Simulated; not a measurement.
# B4Ag2O2Bi2F2Ca2, a composed functional: a self-consistent calculation at fixed positions

Program: an electronic-structure code (development build), plane waves with its own PAW datasets. The cell is a stack of two films. It was generated, and needn't be a real material.

## Input

Lengths are in Å, energies in eV and positions fractional. Keys for the starting density, mixing and convergence are left out.

```yaml
crystal:
  lattice:
    - [3.532209, 0.008966, -0.013527]
    - [-0.00866, -3.412124, 0.006465]
    - [-0.082371, -0.040762, 21.241434]
  atoms:
    - { symbol: B, position: [0.613964, 0.343638, 0.050172] }
    - { symbol: B, position: [0.607441, 0.865154, 0.149957] }
    - { symbol: B, position: [0.628399, 0.851225, 0.085217] }
    - { symbol: B, position: [0.634, 0.349178, 0.183116] }
    - { symbol: Ag, position: [0.105203, 0.846933, 0.014119] }
    - { symbol: Ag, position: [0.123913, 0.370439, 0.112848] }
    - { symbol: O, position: [0.408099, 0.887981, 0.410195] }
    - { symbol: O, position: [0.896319, 0.401979, 0.410118] }
    - { symbol: Bi, position: [0.894325, 0.881318, 0.340868] }
    - { symbol: Bi, position: [0.397971, 0.399302, 0.484824] }
    - { symbol: F, position: [0.401851, 0.897785, 0.792089] }
    - { symbol: F, position: [0.890972, 0.406496, 0.795712] }
    - { symbol: Ca, position: [0.893639, 0.909279, 0.86813] }
    - { symbol: Ca, position: [0.40814, 0.403574, 0.715292] }
kpoints:
  mp_grid: { grid: [5, 5, 1], shift: [0.0, 0.0, 0.5] }
magnetization:
  spin_polarized: false
scf:
  occupations: { method: cold, width: 0.1001 }
  lower_state_search: "off"
hamiltonian:
  pseudopotentials: { kind: paw }
  xc: { exchange: b88, correlation: vwn5 }
basis:
  ecutwfc: 420
```

## Result

- Free energy: -47518.2056 eV per cell, -3394.1575 eV per atom (its zero depends on the PAW datasets)
- Energy extrapolated to zero smearing: -47518.2033 eV per cell
- Valence electrons: 126
- k-points at the start of the run: 13
- Spin: not polarised

Electrons near each atom are the smooth valence density's integral over a sphere (radii in Å: B 1.15, Ag 1.40, O 0.95, Bi 1.40, F 0.96, Ca 1.40). The spheres may overlap, only waves up to 11 Å⁻¹ are summed, and the values aren't ionic charges.

| Atom | Electrons |
|---|---|
| B 1 | 2.87 |
| B 2 | 3.43 |
| B 3 | 3.61 |
| B 4 | 2.67 |
| Ag 5 | 18.21 |
| Ag 6 | 18.53 |
| O 7 | 5.70 |
| O 8 | 5.71 |
| Bi 9 | 12.78 |
| Bi 10 | 12.71 |
| F 11 | 6.77 |
| F 12 | 6.77 |
| Ca 13 | 8.46 |
| Ca 14 | 8.41 |

Long-wave Fourier components of the smooth valence density, as its integral over the cell times exp(-iG·r), in electrons:

| h k l | d, Å | Re | Im |
|---|---|---|---|
| 0 0 1 | 21.241 | 16.9 | -11.4 |
| 0 0 2 | 10.620 | 13.7 | 8.41 |
| 0 0 3 | 7.080 | -5.64 | -51.8 |
| 0 0 4 | 5.310 | -3.37 | -14.1 |
| 0 0 5 | 4.248 | -0.21 | 1.41 |
| 0 0 6 | 3.540 | 14.4 | 3.85 |
| 1 0 0 | 3.532 | 15.2 | -12.3 |
| 1 0 -1 | 3.489 | 22.5 | 4.16 |
| 1 0 1 | 3.480 | 23.3 | -18.2 |
| 0 1 0 | 3.412 | -2.07 | 2.61 |
| 0 1 1 | 3.371 | 9.20 | 7.64 |
| 0 1 -1 | 3.367 | 9.07 | 9.13 |
| 1 0 -2 | 3.359 | 23.1 | -18.3 |
| 1 0 2 | 3.344 | -10.6 | -10.1 |

This state isn't known to be the ground state.
